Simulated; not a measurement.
# Se2Co2, PBE with spin-orbit coupling: a self-consistent calculation at fixed positions

Program: an electronic-structure code (development build), plane waves with its own PAW datasets. The cell is a known structure type with other elements put in, at an estimated volume, with no exact symmetry. It was generated, and needn't be a real material.

## Input

Lengths are in Å, energies in eV and positions fractional. Keys for the starting density, mixing and convergence are left out.

```yaml
crystal:
  lattice:
    - [3.26844, -0.007108, -0.016885]
    - [-0.007108, 3.333872, 0.039047]
    - [-0.03377, 0.078094, 6.580364]
  atoms:
    - { symbol: Se, position: [0.460517, 0.485045, 0.269427] }
    - { symbol: Co, position: [0.997478, 0.061962, 0.4723415], spin: 2.58, spin_axis: [0.41753, -0.89855, -0.13516] }
    - { symbol: Se, position: [0.460517, 0.485045, 0.769427] }
    - { symbol: Co, position: [0.997478, 0.061962, 0.9723415], spin: 2.58, spin_axis: [-0.5279, 0.71627, 0.45638] }
kpoints:
  mp_grid: { grid: [6, 5, 3], shift: [0.0, 0.0, 0.5] }
magnetization:
  noncollinear: true
  spin_orbit: true
scf:
  occupations: { method: fermi_dirac, width: 0.0862 }
hamiltonian:
  pseudopotentials: { kind: paw_fr }
  xc: pbe
basis:
  ecutwfc: 420
```

## Result

The moments were held by a constraint that the input above leaves out: spin_locking {"lock_directions": true}.

- Free energy: -21189.5934 eV per cell, -5297.3984 eV per atom (its zero depends on the PAW datasets)
- Energy extrapolated to zero smearing: -21189.5103 eV per cell
- Valence electrons: 66
- k-points at the start of the run: 90
- Spin: spinor wavefunctions
- Total spin moment of the cell: about (-0.2, -0.3, 0.5) μB

Electrons near each atom are the smooth valence density's integral over a sphere (radii in Å: Se 1.40, Co 1.39). The spheres may overlap, only waves up to 11 Å⁻¹ are summed, and the values aren't ionic charges. The spin moments are the program's own, under a smooth weight round each atom that overlaps its neighbours', so an atom can show some of a neighbour's spin and they needn't add up to the total.

| Atom | Electrons | Spin moment (x, y, z), μB |
|---|---|---|
| Se 1 | 14.89 | 0.01, -0.01, 0.00 |
| Co 2 | 16.13 | 0.66, -1.42, -0.22 |
| Se 3 | 14.89 | -0.01, 0.01, 0.00 |
| Co 4 | 16.13 | -0.83, 1.14, 0.71 |

Long-wave Fourier components of the smooth valence density, as the integral over the cell of the density times exp(-iG·r), in electrons:

| h k l | d, Å | Re | Im |
|---|---|---|---|
| 0 1 0 | 3.333 | 1.36 | -12.3 |
| 0 0 2 | 3.289 | 2.36 | 14.6 |
| 1 0 0 | 3.268 | 3.98 | -5.24 |
| 0 1 2 | 2.369 | 39.8 | -3.61 |
| 1 -1 0 | 2.338 | 37.6 | 11.3 |
| 1 0 -2 | 2.330 | 36.1 | 1.32 |
| 1 1 0 | 2.329 | 36.9 | -1.97 |
| 0 1 -2 | 2.314 | 32.6 | -8.65 |
| 1 0 2 | 2.307 | 37.7 | 7.73 |
| 1 -1 -2 | 1.928 | 4.77 | -4.73 |
| 1 1 2 | 1.909 | 3.67 | -1.93 |
| 1 1 -2 | 1.893 | 1.47 | -20.1 |
| 1 -1 2 | 1.885 | -1.27 | 13.8 |
| 0 2 0 | 1.667 | 24.0 | -9.01 |
